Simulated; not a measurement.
# Te4V4Co4, a composed functional +U: a self-consistent calculation at fixed positions

Program: an electronic-structure code (development build), plane waves with its own PAW datasets. The cell is a known structure type with other elements put in, at an estimated volume. It was generated, and needn't be a real material.

## Input

Lengths are in Å, energies in eV and positions fractional. Keys for the starting density, mixing and convergence are left out.

```yaml
crystal:
  lattice:
    - [7.00426225, 0.0, 0.0]
    - [0.0, 3.75357195, 0.0]
    - [0.0, 0.0, 8.3898377]
  atoms:
    - { symbol: Te, position: [0.765, 0.25, 0.613] }
    - { symbol: Te, position: [0.735, 0.75, 0.113] }
    - { symbol: Te, position: [0.265, 0.25, 0.887] }
    - { symbol: Te, position: [0.235, 0.75, 0.387] }
    - { symbol: V, position: [0.126, 0.25, 0.544] }
    - { symbol: V, position: [0.374, 0.75, 0.044] }
    - { symbol: V, position: [0.626, 0.25, 0.956] }
    - { symbol: V, position: [0.874, 0.75, 0.456] }
    - { symbol: Co, position: [0.035, 0.25, 0.173] }
    - { symbol: Co, position: [0.465, 0.75, 0.673] }
    - { symbol: Co, position: [0.535, 0.25, 0.327] }
    - { symbol: Co, position: [0.965, 0.75, 0.827] }
kpoints:
  mp_grid: { grid: [3, 5, 2], shift: [0.5, 0.5, 0.0] }
magnetization:
  spin_polarized: false
scf:
  occupations: { method: fermi_dirac, width: 0.1108 }
  lower_state_search: "off"
hamiltonian:
  pseudopotentials: { kind: paw }
  xc:
    exchange: { pbe: { weight: 1.0, kappa: 0.462, mu: 0.2596 } }
    correlation: { pbe: { weight: 1.0, beta: 0.04 } }
  hubbard:
    projectors: all-electron-ortho-atomic
    sites: [{ species: V, l: d, u_eff: 1.65 }]
basis:
  ecutwfc: 420
```

## Result

- Free energy: -60279.3969 eV per cell, -5023.2831 eV per atom (its zero depends on the PAW datasets)
- Energy extrapolated to zero smearing: -60278.9869 eV per cell
- Valence electrons: 184
- k-points at the start of the run: 12
- Spin: not polarised

Electrons near each atom are the smooth valence density's integral over a sphere (radii in Å: Te 1.40, V 1.40, Co 1.39). The spheres may overlap, only waves up to 11 Å⁻¹ are summed, and the values aren't ionic charges.

| Atom | Electrons |
|---|---|
| Te 1 | 14.40 |
| Te 2 | 14.40 |
| Te 3 | 14.40 |
| Te 4 | 14.40 |
| V 5 | 12.48 |
| V 6 | 12.48 |
| V 7 | 12.48 |
| V 8 | 12.48 |
| Co 9 | 16.22 |
| Co 10 | 16.22 |
| Co 11 | 16.22 |
| Co 12 | 16.22 |

Eigenvalues of the Hubbard occupation matrices (for one spin):

- V 5 3d: 0.25 0.35 0.41 0.53 0.58
- V 6 3d: 0.25 0.35 0.41 0.53 0.58
- V 7 3d: 0.25 0.35 0.41 0.53 0.58
- V 8 3d: 0.25 0.35 0.41 0.53 0.58

Long-wave Fourier components of the smooth valence density, as its integral over the cell times exp(-iG·r), in electrons:

| h k l | d, Å | Re | Im |
|---|---|---|---|
| 1 0 1 | 5.377 | -6.07 | 0.00 |
| 1 0 -1 | 5.377 | -6.07 | 0.00 |
| 0 0 2 | 4.195 | 9.13 | 0.00 |
| 1 0 2 | 3.599 | 18.6 | 0.00 |
| 1 0 -2 | 3.599 | -18.6 | 0.00 |
| 2 0 0 | 3.502 | 7.22 | 0.00 |
| 0 1 1 | 3.426 | -10.6 | 0.00 |
| 0 1 -1 | 3.426 | 10.6 | 0.00 |
| 2 0 1 | 3.232 | -15.1 | 0.00 |
| 2 0 -1 | 3.232 | 15.1 | 0.00 |
| 1 1 1 | 3.078 | -10.8 | 0.00 |
| 1 1 -1 | 3.078 | -10.8 | 0.00 |
| 1 -1 1 | 3.078 | 10.8 | 0.00 |
| 1 -1 -1 | 3.078 | 10.8 | 0.00 |

This state isn't known to be the ground state.
